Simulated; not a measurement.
# KVF3, HSE06: a self-consistent calculation at fixed positions

Program: an electronic-structure code (development build), plane waves with its own PAW datasets. The cell is a known structure type with other elements put in, at an estimated volume. It was generated, and needn't be a real material.

## Input

Lengths are in Å, energies in eV and positions fractional. Keys for the starting density, mixing and convergence are left out.

```yaml
crystal:
  lattice:
    - [3.941706, 0.0, 0.0]
    - [0.0, 3.941706, 0.0]
    - [0.0, 0.0, 3.941706]
  atoms:
    - { symbol: K, position: [0.5, 0.5, 0.5] }
    - { symbol: V, position: [0.0, 0.0, 0.0], spin: 2.0 }
    - { symbol: F, position: [0.5, 0.0, 0.0] }
    - { symbol: F, position: [0.0, 0.5, 0.0] }
    - { symbol: F, position: [0.0, 0.0, 0.5] }
kpoints:
  mp_grid: { grid: [3, 3, 3], shift: [0, 0, 0] }
magnetization:
  spin_polarized: true
scf:
  occupations: { method: fermi_dirac }
hamiltonian:
  pseudopotentials: { kind: paw }
  xc: hse06
basis:
  ecutwfc: 420
```

## Result

The hybrid ran on the mesh above. Its free energy and density were then corrected to a 5×5×5 mesh, by adding the change that a PBE run showed between the two meshes.

- Free energy: -6880.5282 eV per cell, -1376.1056 eV per atom (its zero depends on the PAW datasets)
- Valence electrons: 43
- k-points at the start of the run: 4
- Spin: collinear
- Total spin moment of the cell: about 3.0 μB

Electrons near each atom are the smooth valence density's integral over a sphere (radii in Å: K 1.40, V 1.40, F 0.96). The spheres may overlap, only waves up to 11 Å⁻¹ are summed, and the values aren't ionic charges. The spin moments are the program's own, from other spheres that don't overlap.

| Atom | Electrons | Spin moment, μB |
|---|---|---|
| K 1 | 7.87 | 0.00 |
| V 2 | 12.99 | 2.17 |
| F 3 | 6.83 | 0.04 |
| F 4 | 6.83 | 0.04 |
| F 5 | 6.83 | 0.04 |

Long-wave Fourier components of the smooth valence density, as its integral over the cell times exp(-iG·r), in electrons:

| h k l | d, Å | Re | Im |
|---|---|---|---|
| 0 0 1 | 3.942 | 9.78 | 0.00 |
| 0 1 0 | 3.942 | 9.78 | 0.00 |
| 1 0 0 | 3.942 | 9.78 | 0.00 |
| 0 1 1 | 2.787 | 7.40 | 0.00 |
| 0 1 -1 | 2.787 | 7.40 | 0.00 |
| 1 0 1 | 2.787 | 7.40 | 0.00 |
| 1 0 -1 | 2.787 | 7.40 | 0.00 |
| 1 1 0 | 2.787 | 7.40 | 0.00 |
| 1 -1 0 | 2.787 | 7.40 | 0.00 |
| 1 1 1 | 2.276 | -10.6 | 0.00 |
| 1 1 -1 | 2.276 | -10.6 | 0.00 |
| 1 -1 1 | 2.276 | -10.6 | 0.00 |
| 1 -1 -1 | 2.276 | -10.6 | 0.00 |
| 0 0 2 | 1.971 | 20.5 | 0.00 |

This state isn't known to be the ground state. A hybrid can settle in a wrong state on a partly filled d or f shell, so these values are doubtful.
